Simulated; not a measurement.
# MnInPd2, PBE with spin-orbit coupling: a self-consistent calculation at fixed positions

Program: an electronic-structure code (development build), plane waves with its own PAW datasets. The cell is a known structure type with other elements put in, at an estimated volume. It was generated, and needn't be a real material.

## Input

Lengths are in Å, energies in eV and positions fractional. Keys for the starting density, mixing and convergence are left out.

```yaml
crystal:
  lattice:
    - [0.0, 3.177622, 3.177622]
    - [3.177622, 0.0, 3.177622]
    - [3.177622, 3.177622, 0.0]
  atoms:
    - { symbol: Mn, position: [0.0, 0.0, 0.0] }
    - { symbol: In, position: [0.5, 0.5, 0.5] }
    - { symbol: Pd, position: [0.25, 0.25, 0.25] }
    - { symbol: Pd, position: [0.75, 0.75, 0.75] }
kpoints:
  mp_grid: { grid: [5, 5, 5], shift: [0.0, 0.0, 0.0] }
magnetization:
  noncollinear: true
  spin_orbit: true
scf:
  occupations: { method: fermi_dirac }
hamiltonian:
  pseudopotentials: { kind: paw_fr }
  xc: pbe
basis:
  ecutwfc: 420
```

## Result

- Free energy: -23448.2269 eV per cell, -5862.0567 eV per atom (its zero depends on the PAW datasets)
- Energy extrapolated to zero smearing: -23448.0754 eV per cell
- Valence electrons: 64
- k-points at the start of the run: 10
- Spin: spinor wavefunctions, with every site's spin moment under 0.01 μB

Electrons near each atom are the smooth valence density's integral over a sphere (radii in Å: Mn 1.40, In 1.40, Pd 1.40). The spheres may overlap, only waves up to 11 Å⁻¹ are summed, and the values aren't ionic charges.

| Atom | Electrons |
|---|---|
| Mn 1 | 14.26 |
| In 2 | 11.65 |
| Pd 3 | 17.35 |
| Pd 4 | 17.35 |

Long-wave Fourier components of the smooth valence density, as its integral over the cell times exp(-iG·r), in electrons:

| h k l | d, Å | Re | Im |
|---|---|---|---|
| 0 0 1 | 3.669 | 2.75 | 0.00 |
| 0 1 0 | 3.669 | 2.75 | 0.00 |
| 1 0 0 | 3.669 | 2.75 | 0.00 |
| 1 1 1 | 3.669 | 2.75 | 0.00 |
| 0 1 1 | 3.178 | -5.69 | 0.00 |
| 1 0 1 | 3.178 | -5.69 | 0.00 |
| 1 1 0 | 3.178 | -5.69 | 0.00 |
| 1 2 1 | 2.247 | 31.2 | 0.00 |
| 2 1 1 | 2.247 | 31.2 | 0.00 |
| 0 1 -1 | 2.247 | 31.2 | 0.00 |
| 1 0 -1 | 2.247 | 31.2 | 0.00 |
| 1 1 2 | 2.247 | 31.2 | 0.00 |
| 1 -1 0 | 2.247 | 31.2 | 0.00 |
| 0 1 2 | 1.916 | 2.71 | 0.00 |

A later search on this cell and these settings reached a state 461 meV per atom lower, so the state above isn't the ground state.
